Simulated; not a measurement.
# Pb4Pd2, PBEsol with spin-orbit coupling: a self-consistent calculation at fixed positions

Program: an electronic-structure code (development build), plane waves with its own PAW datasets. The cell matches entry 1523055 of the Crystallography Open Database, at 1.024 times its volume per atom.

## Input

Lengths are in Å, energies in eV and positions fractional. Keys for the starting density, mixing and convergence are left out.

```yaml
crystal:
  lattice:
    - [-3.451403, 3.451403, 2.939412]
    - [3.451403, -3.451403, 2.939412]
    - [3.451403, 3.451403, -2.939412]
  atoms:
    - { symbol: Pb, position: [0.658, 0.158, 0.816] }
    - { symbol: Pb, position: [0.158, 0.342, 0.5] }
    - { symbol: Pb, position: [0.342, 0.842, 0.184] }
    - { symbol: Pb, position: [0.842, 0.658, 0.5] }
    - { symbol: Pd, position: [0.25, 0.25, 0.0], spin: 1, spin_axis: [0.60575, 0.60575, -0.51589] }
    - { symbol: Pd, position: [0.75, 0.75, 0.0], spin: -1, spin_axis: [0.60575, 0.60575, -0.51589] }
kpoints:
  mp_grid: { grid: [4, 4, 4], shift: [0.0, 0.0, 0.0] }
magnetization:
  noncollinear: true
  spin_orbit: true
scf:
  occupations: { method: gaussian, width: 0.0106 }
hamiltonian:
  pseudopotentials: { kind: paw_fr }
  xc: pbesol
basis:
  ecutwfc: 420
```

## Result

- Free energy: -60989.3437 eV per cell, -10164.8906 eV per atom (its zero depends on the PAW datasets)
- Energy extrapolated to zero smearing: -60989.3434 eV per cell
- Valence electrons: 92
- k-points at the start of the run: 40
- Spin: spinor wavefunctions, with every site's spin moment under 0.01 μB

Electrons near each atom are the smooth valence density's integral over a sphere (radii in Å: Pb 1.40, Pd 1.40). The spheres may overlap, only waves up to 11 Å⁻¹ are summed, and the values aren't ionic charges.

| Atom | Electrons |
|---|---|
| Pb 1 | 12.05 |
| Pb 2 | 12.05 |
| Pb 3 | 12.05 |
| Pb 4 | 12.05 |
| Pd 5 | 17.23 |
| Pd 6 | 17.23 |

Long-wave Fourier components of the smooth valence density, as its integral over the cell times exp(-iG·r), in electrons:

| h k l | d, Å | Re | Im |
|---|---|---|---|
| 1 -1 0 | 4.881 | 17.5 | 0.00 |
| 0 0 1 | 4.881 | 17.5 | 0.00 |
| 1 -1 -1 | 3.451 | 12.0 | 0.00 |
| 1 -1 1 | 3.451 | 12.0 | 0.00 |
| 1 1 -1 | 2.939 | 6.38 | 0.00 |
| 0 1 1 | 2.733 | 20.6 | 0.00 |
| 0 1 -2 | 2.733 | -20.6 | 0.00 |
| 1 0 -2 | 2.733 | 20.6 | 0.00 |
| 1 -2 0 | 2.733 | -20.6 | 0.00 |
| 1 -2 1 | 2.733 | 20.6 | 0.00 |
| 2 -1 0 | 2.733 | 20.6 | 0.00 |
| 2 -1 -1 | 2.733 | -20.6 | 0.00 |
| 1 0 1 | 2.733 | -20.6 | 0.00 |
| 0 2 -1 | 2.518 | -27.1 | 0.00 |

This state isn't known to be the ground state.
